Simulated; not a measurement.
# Y7POs8, r2SCAN: a self-consistent calculation at fixed positions

Program: an electronic-structure code (development build), plane waves with its own PAW datasets. The cell is a crystal's, with a point defect. It was generated, and needn't be a real material.

## Input

Lengths are in Å, energies in eV and positions fractional. Keys for the starting density, mixing and convergence are left out.

```yaml
crystal:
  lattice:
    - [6.738972, -0.021064, 0.122338]
    - [-0.019639, 5.823404, 0.014805]
    - [1.207909, 0.022672, 10.488691]
  atoms:
    - { symbol: "Y", position: [0.866441, 0.396688, 0.32549] }
    - { symbol: "Y", position: [0.62604, 0.880209, 0.175577] }
    - { symbol: "Y", position: [0.1288, 0.610563, 0.677022] }
    - { symbol: "Y", position: [0.376179, 0.085766, 0.827774] }
    - { symbol: "Y", position: [0.163634, 0.709497, 0.042763] }
    - { symbol: P, position: [0.300266, 0.174186, 0.450641] }
    - { symbol: "Y", position: [0.800996, 0.322967, 0.963904] }
    - { symbol: "Y", position: [0.664488, 0.827745, 0.540062] }
    - { symbol: Os, position: [0.013528, 0.893209, 0.300484] }
    - { symbol: Os, position: [0.482895, 0.409874, 0.201162] }
    - { symbol: Os, position: [0.999514, 0.084937, 0.706025] }
    - { symbol: Os, position: [0.516832, 0.591621, 0.801789] }
    - { symbol: Os, position: [0.193262, 0.147525, 0.101802] }
    - { symbol: Os, position: [0.327198, 0.66415, 0.385686] }
    - { symbol: Os, position: [0.816045, 0.832402, 0.897385] }
    - { symbol: Os, position: [0.702395, 0.369127, 0.593068] }
kpoints:
  mp_grid: { grid: [3, 3, 2], shift: [0.5, 0.0, 0.0] }
magnetization:
  spin_polarized: false
scf:
  occupations: { method: fermi_dirac, width: 0.016 }
  lower_state_search: "off"
hamiltonian:
  pseudopotentials: { kind: paw }
  xc: r2scan
basis:
  ecutwfc: 500
```

## Result

- Free energy: -118949.5020 eV per cell, -7434.3439 eV per atom (its zero depends on the PAW datasets)
- Energy extrapolated to zero smearing: -118949.4940 eV per cell
- Valence electrons: 210
- k-points at the start of the run: 10
- Spin: not polarised

Electrons near each atom are the smooth valence density's integral over a sphere (radii in Å: Y 1.40, P 1.39, Os 1.40). The spheres may overlap, only waves up to 11 Å⁻¹ are summed, and the values aren't ionic charges.

| Atom | Electrons |
|---|---|
| Y 1 | 8.79 |
| Y 2 | 8.81 |
| Y 3 | 8.75 |
| Y 4 | 8.81 |
| Y 5 | 8.92 |
| P 6 | 3.94 |
| Y 7 | 8.79 |
| Y 8 | 8.82 |
| Os 9 | 14.64 |
| Os 10 | 14.66 |
| Os 11 | 14.60 |
| Os 12 | 14.65 |
| Os 13 | 14.68 |
| Os 14 | 14.57 |
| Os 15 | 14.68 |
| Os 16 | 14.61 |

Long-wave Fourier components of the smooth valence density, as its integral over the cell times exp(-iG·r), in electrons:

| h k l | d, Å | Re | Im |
|---|---|---|---|
| 0 0 1 | 10.465 | 6.53 | -0.78 |
| 1 0 0 | 6.681 | 1.17 | 4.67 |
| 1 0 1 | 6.003 | -17.3 | -3.37 |
| 0 1 0 | 5.823 | -1.85 | 11.1 |
| 1 0 -1 | 5.321 | 19.6 | -6.41 |
| 0 0 2 | 5.232 | -23.4 | 0.07 |
| 0 1 1 | 5.100 | 12.8 | -2.11 |
| 0 1 -1 | 5.077 | 10.9 | -4.39 |
| 1 0 2 | 4.413 | -1.74 | 6.48 |
| 1 -1 0 | 4.405 | 27.8 | -3.85 |
| 1 1 0 | 4.374 | 33.3 | -6.98 |
| 1 -1 1 | 4.187 | 9.56 | -4.77 |
| 1 1 1 | 4.173 | -5.93 | 0.54 |
| 1 -1 -1 | 3.944 | 21.3 | -7.68 |

This state isn't known to be the ground state.
